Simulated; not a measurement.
# Mo2Cl10, r2SCAN: a self-consistent calculation at fixed positions

Program: an electronic-structure code (development build), plane waves with its own PAW datasets. The cell matches entry 2101942 of the Crystallography Open Database, at 1.046 times its volume per atom.

## Input

Lengths are in Å, energies in eV and positions fractional. Keys for the starting density, mixing and convergence are left out.

```yaml
crystal:
  lattice:
    - [3.906287, -0.90156, 5.359595]
    - [-2.967202, 8.691235, 0.0]
    - [-2.910503, -0.90156, 5.359595]
  atoms:
    - { symbol: Mo, position: [0.71329, 0.71659, 0.89777] }
    - { symbol: Mo, position: [0.28671, 0.28341, 0.10223] }
    - { symbol: Cl, position: [0.3066, 0.54412, 0.2504] }
    - { symbol: Cl, position: [0.6934, 0.45588, 0.7496] }
    - { symbol: Cl, position: [0.8656, 0.64142, 0.1269] }
    - { symbol: Cl, position: [0.1344, 0.35858, 0.8731] }
    - { symbol: Cl, position: [0.4981, 0.7371, 0.7031] }
    - { symbol: Cl, position: [0.5019, 0.2629, 0.2969] }
    - { symbol: Cl, position: [0.0757, 0.83926, 0.5651] }
    - { symbol: Cl, position: [0.9243, 0.16074, 0.4349] }
    - { symbol: Cl, position: [0.6888, 0.93418, 0.0662] }
    - { symbol: Cl, position: [0.3112, 0.06582, 0.9338] }
kpoints:
  mp_grid: { grid: [3, 2, 4], shift: [0.5, 0.0, 0.0] }
magnetization:
  spin_polarized: false
scf:
  occupations: { method: fermi_dirac }
  lower_state_search: "off"
hamiltonian:
  pseudopotentials: { kind: paw }
  xc: r2scan
basis:
  ecutwfc: 500
```

## Result

- Free energy: -20782.3478 eV per cell, -1731.8623 eV per atom (its zero depends on the PAW datasets)
- Energy extrapolated to zero smearing: -20782.1470 eV per cell
- Valence electrons: 98
- k-points at the start of the run: 14
- Spin: not polarised

Electrons near each atom are the smooth valence density's integral over a sphere (radii in Å: Mo 1.40, Cl 1.28). The spheres may overlap, only waves up to 11 Å⁻¹ are summed, and the values aren't ionic charges.

| Atom | Electrons |
|---|---|
| Mo 1 | 12.59 |
| Mo 2 | 12.59 |
| Cl 3 | 6.22 |
| Cl 4 | 6.22 |
| Cl 5 | 6.21 |
| Cl 6 | 6.21 |
| Cl 7 | 6.20 |
| Cl 8 | 6.20 |
| Cl 9 | 6.20 |
| Cl 10 | 6.20 |
| Cl 11 | 6.20 |
| Cl 12 | 6.20 |

Long-wave Fourier components of the smooth valence density, as the integral over the cell of the density times exp(-iG·r), in electrons:

| h k l | d, Å | Re | Im |
|---|---|---|---|
| 0 1 0 | 8.571 | -8.19 | 0.00 |
| 1 -1 0 | 5.729 | 27.7 | 0.00 |
| 1 0 0 | 5.609 | -7.07 | 0.00 |
| 0 0 1 | 5.445 | 22.4 | 0.00 |
| 1 0 1 | 5.360 | -19.6 | 0.00 |
| 0 1 1 | 5.023 | -20.1 | 0.00 |
| 1 -1 1 | 4.926 | 18.7 | 0.00 |
| 0 2 0 | 4.285 | -19.1 | 0.00 |
| 0 1 -1 | 4.262 | 10.6 | 0.00 |
| 1 1 1 | 4.239 | -12.2 | 0.00 |
| 1 -2 0 | 4.212 | -4.10 | 0.00 |
| 1 1 0 | 4.071 | -19.0 | 0.00 |
| 0 2 1 | 3.707 | -8.56 | 0.00 |
| 1 -2 1 | 3.656 | 10.9 | 0.00 |

This state isn't known to be the ground state.
